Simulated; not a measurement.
# Nd3GaN, a composed functional: a self-consistent calculation at fixed positions

Program: an electronic-structure code (development build), plane waves with its own PAW datasets. The cell matches entry 1523788 of the Crystallography Open Database, at 1.024 times its volume per atom.

## Input

Lengths are in Å, energies in eV and positions fractional. Keys for the starting density, mixing and convergence are left out.

```yaml
crystal:
  lattice:
    - [5.102484, 0.0, 0.0]
    - [0.0, 5.102484, 0.0]
    - [0.0, 0.0, 5.102484]
  atoms:
    - { symbol: Nd, position: [0.0, 0.5, 0.5] }
    - { symbol: Nd, position: [0.5, 0.0, 0.5] }
    - { symbol: Nd, position: [0.5, 0.5, 0.0] }
    - { symbol: Ga, position: [0.5, 0.5, 0.5] }
    - { symbol: "N", position: [0.0, 0.0, 0.0] }
kpoints:
  mp_grid: { grid: [2, 2, 2], shift: [0, 0, 0] }
magnetization:
  spin_polarized: false
scf:
  occupations: { method: fermi_dirac }
hamiltonian:
  pseudopotentials: { kind: paw }
  xc:
    exchange: hjs_pbesol
    correlation: pbesol
    exx: { coeff: 0.152, omega: 0.255 }
basis:
  ecutwfc: 420
```

## Result

The hybrid ran on the mesh above. Its free energy and density were then corrected to a 4×4×4 mesh, by adding the change that a PBEsol run showed between the two meshes.

- Free energy: -25872.1479 eV per cell, -5174.4296 eV per atom (its zero depends on the PAW datasets)
- Valence electrons: 60
- Spin: not polarised

Electrons near each atom are the smooth valence density's integral over a sphere (radii in Å: Nd 1.40, Ga 1.40, N 1.02). The spheres may overlap, only waves up to 11 Å⁻¹ are summed, and the values aren't ionic charges.

| Atom | Electrons |
|---|---|
| Nd 1 | 11.70 |
| Nd 2 | 11.70 |
| Nd 3 | 11.70 |
| Ga 4 | 13.07 |
| N 5 | 4.23 |

Long-wave Fourier components of the smooth valence density, as its integral over the cell times exp(-iG·r), in electrons:

| h k l | d, Å | Re | Im |
|---|---|---|---|
| 0 0 1 | 5.103 | -17.3 | 0.00 |
| 0 1 0 | 5.103 | -17.3 | 0.00 |
| 1 0 0 | 5.103 | -17.3 | 0.00 |
| 0 1 1 | 3.608 | 6.20 | 0.00 |
| 0 1 -1 | 3.608 | 6.20 | 0.00 |
| 1 0 1 | 3.608 | 6.20 | 0.00 |
| 1 0 -1 | 3.608 | 6.20 | 0.00 |
| 1 1 0 | 3.608 | 6.20 | 0.00 |
| 1 -1 0 | 3.608 | 6.20 | 0.00 |
| 1 1 1 | 2.946 | 13.5 | 0.00 |
| 1 1 -1 | 2.946 | 13.5 | 0.00 |
| 1 -1 1 | 2.946 | 13.5 | 0.00 |
| 1 -1 -1 | 2.946 | 13.5 | 0.00 |
| 0 0 2 | 2.551 | 26.5 | 0.00 |

A later search on this cell and these settings reached a lower state, so the state above isn't the ground state.
